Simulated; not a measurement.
# O8Se4, r2SCAN: a self-consistent calculation at fixed positions

Program: an electronic-structure code (development build), plane waves with its own PAW datasets. The cell is strained, with displaced atoms. It was generated, and needn't be a real material.

## Input

Lengths are in Å, energies in eV and positions fractional. Keys for the starting density, mixing and convergence are left out.

```yaml
crystal:
  lattice:
    - [5.144578, -0.024325, 0.003638]
    - [-0.021439, 4.518607, 0.004444]
    - [0.005401, 0.007487, 7.520274]
  atoms:
    - { symbol: O, position: [0.263742, 0.165186, 0.848234] }
    - { symbol: O, position: [0.743187, 0.85561, 0.356772] }
    - { symbol: O, position: [0.784022, 0.17329, 0.849754] }
    - { symbol: O, position: [0.233377, 0.865996, 0.338788] }
    - { symbol: O, position: [0.535861, 0.630348, 0.94658] }
    - { symbol: O, position: [0.498546, 0.391724, 0.439897] }
    - { symbol: O, position: [0.984166, 0.721755, 0.6806] }
    - { symbol: O, position: [0.997331, 0.289464, 0.169798] }
    - { symbol: Se, position: [0.500871, 0.269972, 0.000881] }
    - { symbol: Se, position: [0.48234, 0.739072, 0.49261] }
    - { symbol: Se, position: [0.017624, 0.117878, 0.378279] }
    - { symbol: Se, position: [0.992504, 0.90393, 0.864479] }
kpoints:
  mp_grid: { grid: [4, 4, 3], shift: [0.5, 0.0, 0.5] }
magnetization:
  spin_polarized: false
scf:
  occupations: { method: gaussian, width: 0.2272 }
  lower_state_search: "off"
hamiltonian:
  pseudopotentials: { kind: paw }
  xc: r2scan
basis:
  ecutwfc: 500
```

## Result

- Free energy: -26447.2064 eV per cell, -2203.9339 eV per atom (its zero depends on the PAW datasets)
- Energy extrapolated to zero smearing: -26447.2064 eV per cell
- Valence electrons: 112
- k-points at the start of the run: 24
- Spin: not polarised

Electrons near each atom are the smooth valence density's integral over a sphere (radii in Å: O 0.95, Se 1.40). The spheres may overlap, only waves up to 11 Å⁻¹ are summed, and the values aren't ionic charges.

| Atom | Electrons |
|---|---|
| O 1 | 5.82 |
| O 2 | 5.79 |
| O 3 | 5.90 |
| O 4 | 5.94 |
| O 5 | 5.70 |
| O 6 | 5.78 |
| O 7 | 5.81 |
| O 8 | 5.63 |
| Se 9 | 16.07 |
| Se 10 | 16.44 |
| Se 11 | 16.44 |
| Se 12 | 16.99 |

Long-wave Fourier components of the smooth valence density, as its integral over the cell times exp(-iG·r), in electrons:

| h k l | d, Å | Re | Im |
|---|---|---|---|
| 0 0 1 | 7.520 | -0.31 | 0.05 |
| 1 0 0 | 5.144 | 1.23 | -0.48 |
| 0 1 0 | 4.518 | 19.3 | -1.78 |
| 1 0 1 | 4.249 | -2.58 | 5.34 |
| 1 0 -1 | 4.243 | 2.23 | 1.23 |
| 0 1 1 | 3.877 | -9.41 | -20.3 |
| 0 1 -1 | 3.870 | 6.96 | -21.6 |
| 0 0 2 | 3.760 | 17.9 | 41.5 |
| 1 -1 0 | 3.411 | 26.3 | 0.11 |
| 1 1 0 | 3.379 | 23.8 | -3.48 |
| 1 -1 -1 | 3.107 | -13.5 | -22.3 |
| 1 -1 1 | 3.106 | 15.3 | -19.2 |
| 1 1 1 | 3.085 | -16.4 | 21.2 |
| 1 1 -1 | 3.079 | 15.4 | 19.7 |

This state isn't known to be the ground state.
